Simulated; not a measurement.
# YOs2Si2, PBE: a self-consistent calculation at fixed positions

Program: an electronic-structure code (development build), plane waves with its own PAW datasets. The cell is a slab in vacuum. It was generated, and needn't be a real material.

## Input

Lengths are in Å, energies in eV and positions fractional. Keys for the starting density, mixing and convergence are left out.

```yaml
crystal:
  lattice:
    - [5.653823, 0.0, 0.0]
    - [1.486789, 3.81364, 0.0]
    - [0.0, 0.0, 19.73775488]
  atoms:
    - { symbol: "Y", position: [0.03151, 0.972791, 0.43064675] }
    - { symbol: Os, position: [0.600225, 0.718112, 0.47562285] }
    - { symbol: Os, position: [0.761288, 0.138149, 0.56935325] }
    - { symbol: Si, position: [0.99056, 0.510809, 0.5501123] }
    - { symbol: Si, position: [0.404429, 0.292306, 0.49412911] }
kpoints:
  mp_grid: { grid: [4, 5, 1], shift: [0.5, 0.0, 0.0] }
magnetization:
  spin_polarized: false
scf:
  occupations: { method: cold, width: 0.0231 }
  lower_state_search: "off"
hamiltonian:
  pseudopotentials: { kind: paw }
  xc: pbe
efield:
  axis: 3
  dipole_correction: true
basis:
  ecutwfc: 420
```

## Result

- Free energy: -27886.0729 eV per cell, -5577.2146 eV per atom (its zero depends on the PAW datasets)
- Energy extrapolated to zero smearing: -27886.0730 eV per cell
- Valence electrons: 51
- k-points at the start of the run: 10
- Spin: not polarised

Electrons near each atom are the smooth valence density's integral over a sphere (radii in Å: Y 1.40, Os 1.40, Si 1.40). The spheres may overlap, only waves up to 11 Å⁻¹ are summed, and the values aren't ionic charges.

| Atom | Electrons |
|---|---|
| Y 1 | 8.78 |
| Os 2 | 14.95 |
| Os 3 | 14.81 |
| Si 4 | 3.63 |
| Si 5 | 3.99 |

Long-wave Fourier components of the smooth valence density, as its integral over the cell times exp(-iG·r), in electrons:

| h k l | d, Å | Re | Im |
|---|---|---|---|
| 0 0 1 | 19.738 | -47.2 | 0.82 |
| 0 0 2 | 9.869 | 37.1 | -1.16 |
| 0 0 3 | 6.579 | -23.8 | 0.67 |
| 1 0 0 | 5.268 | -1.42 | 18.0 |
| 1 0 1 | 5.090 | -2.74 | -16.8 |
| 1 0 -1 | 5.090 | 7.13 | -16.3 |
| 0 0 4 | 4.934 | 10.5 | 0.70 |
| 1 0 2 | 4.647 | 4.24 | 13.0 |
| 1 0 -2 | 4.647 | -12.7 | 12.7 |
| 1 0 3 | 4.112 | -2.91 | -7.50 |
| 1 0 -3 | 4.112 | 16.4 | -8.16 |
| 0 0 5 | 3.948 | 0.10 | -2.66 |
| 1 1 0 | 3.817 | 8.42 | -2.13 |
| 0 1 0 | 3.814 | 9.14 | 2.06 |

This state isn't known to be the ground state.
